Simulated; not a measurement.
# Se6Cl2Sr2Bi4, PBE: a self-consistent calculation at fixed positions

Program: an electronic-structure code (development build), plane waves with its own PAW datasets. The cell is a slab in vacuum. It was generated, and needn't be a real material.

## Input

Lengths are in Å, energies in eV and positions fractional. Keys for the starting density, mixing and convergence are left out.

```yaml
crystal:
  lattice:
    - [8.512993, 0.0, 0.0]
    - [0.110024, 4.082665, 0.0]
    - [0.0, 0.0, 27.85872465]
  atoms:
    - { symbol: Se, position: [0.854337, 0.109328, 0.57029956] }
    - { symbol: Se, position: [0.85601, 0.667775, 0.44622525] }
    - { symbol: Se, position: [0.155336, 0.161158, 0.36628813] }
    - { symbol: Se, position: [0.55519, 0.594895, 0.6208625] }
    - { symbol: Cl, position: [0.47889, 0.158647, 0.44984366] }
    - { symbol: Cl, position: [0.247417, 0.649343, 0.54743024] }
    - { symbol: Sr, position: [0.749011, 0.99773, 0.6668242] }
    - { symbol: Sr, position: [0.94494, 0.722531, 0.3331758] }
    - { symbol: Se, position: [0.685788, 0.226103, 0.33562822] }
    - { symbol: Se, position: [0.996899, 0.525824, 0.6605196] }
    - { symbol: Bi, position: [0.263863, 0.081132, 0.62360499] }
    - { symbol: Bi, position: [0.399219, 0.685903, 0.35713484] }
    - { symbol: Bi, position: [0.083819, 0.153444, 0.47261961] }
    - { symbol: Bi, position: [0.624319, 0.61885, 0.51075509] }
kpoints:
  mp_grid: { grid: [2, 5, 1], shift: [0.0, 0.5, 0.0] }
magnetization:
  spin_polarized: false
scf:
  occupations: { method: fermi_dirac }
hamiltonian:
  pseudopotentials: { kind: paw }
  xc: pbe
basis:
  ecutwfc: 420
efield:
  axis: 3
  dipole_correction: true
```

## Result

- Free energy: -91654.9237 eV per cell, -6546.7803 eV per atom (its zero depends on the PAW datasets)
- Energy extrapolated to zero smearing: -91654.8180 eV per cell
- Valence electrons: 190
- k-points at the start of the run: 6
- Spin: not polarised

Electrons near each atom are the smooth valence density's integral over a sphere (radii in Å: Se 1.40, Cl 1.28, Sr 1.40, Bi 1.40). The spheres may overlap, only waves up to 11 Å⁻¹ are summed, and the values aren't ionic charges.

| Atom | Electrons |
|---|---|
| Se 1 | 14.80 |
| Se 2 | 14.95 |
| Se 3 | 15.07 |
| Se 4 | 14.99 |
| Cl 5 | 6.15 |
| Cl 6 | 6.16 |
| Sr 7 | 8.17 |
| Sr 8 | 8.10 |
| Se 9 | 14.91 |
| Se 10 | 14.94 |
| Bi 11 | 12.52 |
| Bi 12 | 12.60 |
| Bi 13 | 12.55 |
| Bi 14 | 12.59 |

Long-wave Fourier components of the smooth valence density, as its integral over the cell times exp(-iG·r), in electrons:

| h k l | d, Å | Re | Im |
|---|---|---|---|
| 0 0 1 | 27.859 | -141 | -2.43 |
| 0 0 2 | 13.929 | 33.6 | -0.03 |
| 0 0 3 | 9.286 | 47.7 | 5.59 |
| 1 0 0 | 8.510 | 13.9 | 16.5 |
| 1 0 1 | 8.139 | -14.1 | -9.01 |
| 1 0 -1 | 8.139 | -5.77 | -14.9 |
| 1 0 2 | 7.262 | 9.70 | 6.02 |
| 1 0 -2 | 7.262 | -4.45 | 3.32 |
| 0 0 4 | 6.965 | -52.7 | -6.93 |
| 1 0 3 | 6.274 | -7.10 | -16.3 |
| 1 0 -3 | 6.274 | 6.82 | 5.87 |
| 0 0 5 | 5.572 | 1.86 | -1.09 |
| 1 0 4 | 5.390 | 6.74 | 30.2 |
| 1 0 -4 | 5.390 | 1.53 | -3.20 |

This state isn't known to be the ground state.
